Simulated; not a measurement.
# N4Be4Ca2, PBE: a self-consistent calculation at fixed positions

Program: an electronic-structure code (development build), plane waves with its own PAW datasets. The cell is a slab in vacuum. It was generated, and needn't be a real material.

## Input

Lengths are in Å, energies in eV and positions fractional. Keys for the starting density, mixing and convergence are left out.

```yaml
crystal:
  lattice:
    - [5.246935, 0.0, 0.0]
    - [2.532066, 4.519099, 0.0]
    - [0.0, 0.0, 14.354726]
  atoms:
    - { symbol: "N", position: [0.783031, 0.491439, 0.098194] }
    - { symbol: "N", position: [0.235221, 0.901867, 0.049651] }
    - { symbol: "N", position: [0.559825, 0.986324, 0.196002] }
    - { symbol: "N", position: [0.1239, 0.556703, 0.244017] }
    - { symbol: Be, position: [0.421866, 0.293086, 0.257884] }
    - { symbol: Be, position: [0.831683, 0.679592, 0.181388] }
    - { symbol: Be, position: [0.927047, 0.184184, 0.036563] }
    - { symbol: Be, position: [0.510007, 0.794576, 0.109291] }
    - { symbol: Ca, position: [0.006637, 0.103067, 0.217701] }
    - { symbol: Ca, position: [0.332958, 0.365032, 0.075031] }
kpoints:
  mp_grid: { grid: [4, 4, 1], shift: [0.0, 0.0, 0.0] }
magnetization:
  spin_polarized: false
scf:
  occupations: { method: fermi_dirac }
  lower_state_search: "off"
hamiltonian:
  pseudopotentials: { kind: paw }
  xc: pbe
basis:
  ecutwfc: 420
```

## Result

- Free energy: -5545.6974 eV per cell, -554.5697 eV per atom (its zero depends on the PAW datasets)
- Energy extrapolated to zero smearing: -5545.6939 eV per cell
- Valence electrons: 48
- k-points at the start of the run: 10
- Spin: not polarised

Electrons near each atom are the smooth valence density's integral over a sphere (radii in Å: N 1.02, Be 1.31, Ca 1.40). The spheres may overlap, only waves up to 11 Å⁻¹ are summed, and the values aren't ionic charges.

| Atom | Electrons |
|---|---|
| N 1 | 5.10 |
| N 2 | 4.95 |
| N 3 | 5.07 |
| N 4 | 4.94 |
| Be 5 | 3.30 |
| Be 6 | 4.29 |
| Be 7 | 3.06 |
| Be 8 | 4.48 |
| Ca 9 | 8.54 |
| Ca 10 | 8.55 |

Long-wave Fourier components of the smooth valence density, as its integral over the cell times exp(-iG·r), in electrons:

| h k l | d, Å | Re | Im |
|---|---|---|---|
| 0 0 1 | 14.355 | 25.1 | -33.1 |
| 0 0 2 | 7.177 | -6.87 | -24.7 |
| 0 0 3 | 4.785 | -6.92 | -2.78 |
| 1 0 0 | 4.577 | 3.66 | -7.62 |
| 0 1 0 | 4.519 | 0.39 | -5.20 |
| 1 1 0 | 4.498 | -1.67 | -0.88 |
| 1 0 1 | 4.361 | -4.72 | -9.69 |
| 1 0 -1 | 4.361 | 1.68 | -0.56 |
| 0 1 1 | 4.311 | -5.15 | -4.38 |
| 0 1 -1 | 4.311 | 2.37 | -1.32 |
| 1 1 1 | 4.292 | 0.53 | -0.30 |
| 1 1 -1 | 4.292 | -0.74 | -4.94 |
| 1 0 2 | 3.859 | -8.32 | -1.86 |
| 1 0 -2 | 3.859 | -4.74 | -4.62 |

This state isn't known to be the ground state.
